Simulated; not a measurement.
# Rb2Ag4O4, PBEsol with spin-orbit coupling: a self-consistent calculation at fixed positions

Program: an electronic-structure code (development build), plane waves with its own PAW datasets. The cell is a known structure type with other elements put in, at an estimated volume. It was generated, and needn't be a real material.

## Input

Lengths are in Å, energies in eV and positions fractional. Keys for the starting density, mixing and convergence are left out.

```yaml
crystal:
  lattice:
    - [0.0, 6.757079, 0.0]
    - [6.168682, 0.0, 0.0]
    - [3.084341, 3.378539, -5.004168]
  atoms:
    - { symbol: Rb, position: [0.359, 0.109, 0.782] }
    - { symbol: Rb, position: [0.641, 0.891, 0.218] }
    - { symbol: Ag, position: [0.5, 0.5, 0.0] }
    - { symbol: Ag, position: [0.0, 0.5, 0.0] }
    - { symbol: O, position: [0.834, 0.298, 0.404] }
    - { symbol: O, position: [0.262, 0.298, 0.404] }
    - { symbol: O, position: [0.166, 0.702, 0.596] }
    - { symbol: O, position: [0.738, 0.702, 0.596] }
    - { symbol: Ag, position: [0.0, 0.0, 0.5] }
    - { symbol: Ag, position: [0.0, 0.5, 0.5] }
kpoints:
  mp_grid: { grid: [3, 4, 4], shift: [0.5, 0.0, 0.5] }
magnetization:
  noncollinear: true
  spin_orbit: true
scf:
  occupations: { method: fermi_dirac }
hamiltonian:
  pseudopotentials: { kind: paw_fr }
  xc: pbesol
basis:
  ecutwfc: 420
```

## Result

- Free energy: -38770.8446 eV per cell, -3877.0845 eV per atom (its zero depends on the PAW datasets)
- Energy extrapolated to zero smearing: -38770.7455 eV per cell
- Valence electrons: 118
- k-points at the start of the run: 16
- Spin: spinor wavefunctions, with every site's spin moment under 0.01 μB

Electrons near each atom are the smooth valence density's integral over a sphere (radii in Å: Rb 1.40, Ag 1.40, O 0.95). The spheres may overlap, only waves up to 11 Å⁻¹ are summed, and the values aren't ionic charges.

| Atom | Electrons |
|---|---|
| Rb 1 | 7.47 |
| Rb 2 | 7.47 |
| Ag 3 | 18.17 |
| Ag 4 | 18.17 |
| O 5 | 5.54 |
| O 6 | 5.54 |
| O 7 | 5.54 |
| O 8 | 5.54 |
| Ag 9 | 18.12 |
| Ag 10 | 18.12 |

Long-wave Fourier components of the smooth valence density, as its integral over the cell times exp(-iG·r), in electrons:

| h k l | d, Å | Re | Im |
|---|---|---|---|
| 1 0 0 | 5.600 | 29.3 | 0.00 |
| 1 0 1 | 5.600 | -29.3 | 0.00 |
| 0 1 0 | 5.251 | -29.1 | 0.00 |
| 0 1 1 | 5.251 | -29.1 | 0.00 |
| 0 0 1 | 5.004 | -15.6 | 0.00 |
| 2 0 1 | 3.378 | 7.64 | 0.00 |
| 1 -1 1 | 3.369 | 11.7 | 0.00 |
| 1 1 0 | 3.369 | -11.7 | 0.00 |
| 1 1 2 | 3.369 | 11.7 | 0.00 |
| 1 -1 -1 | 3.369 | -11.7 | 0.00 |
| 0 2 1 | 3.084 | 26.8 | 0.00 |
| 1 0 2 | 2.991 | 34.8 | 0.00 |
| 1 0 -1 | 2.991 | -34.8 | 0.00 |
| 0 1 2 | 2.934 | -15.0 | 0.00 |

This state isn't known to be the ground state.
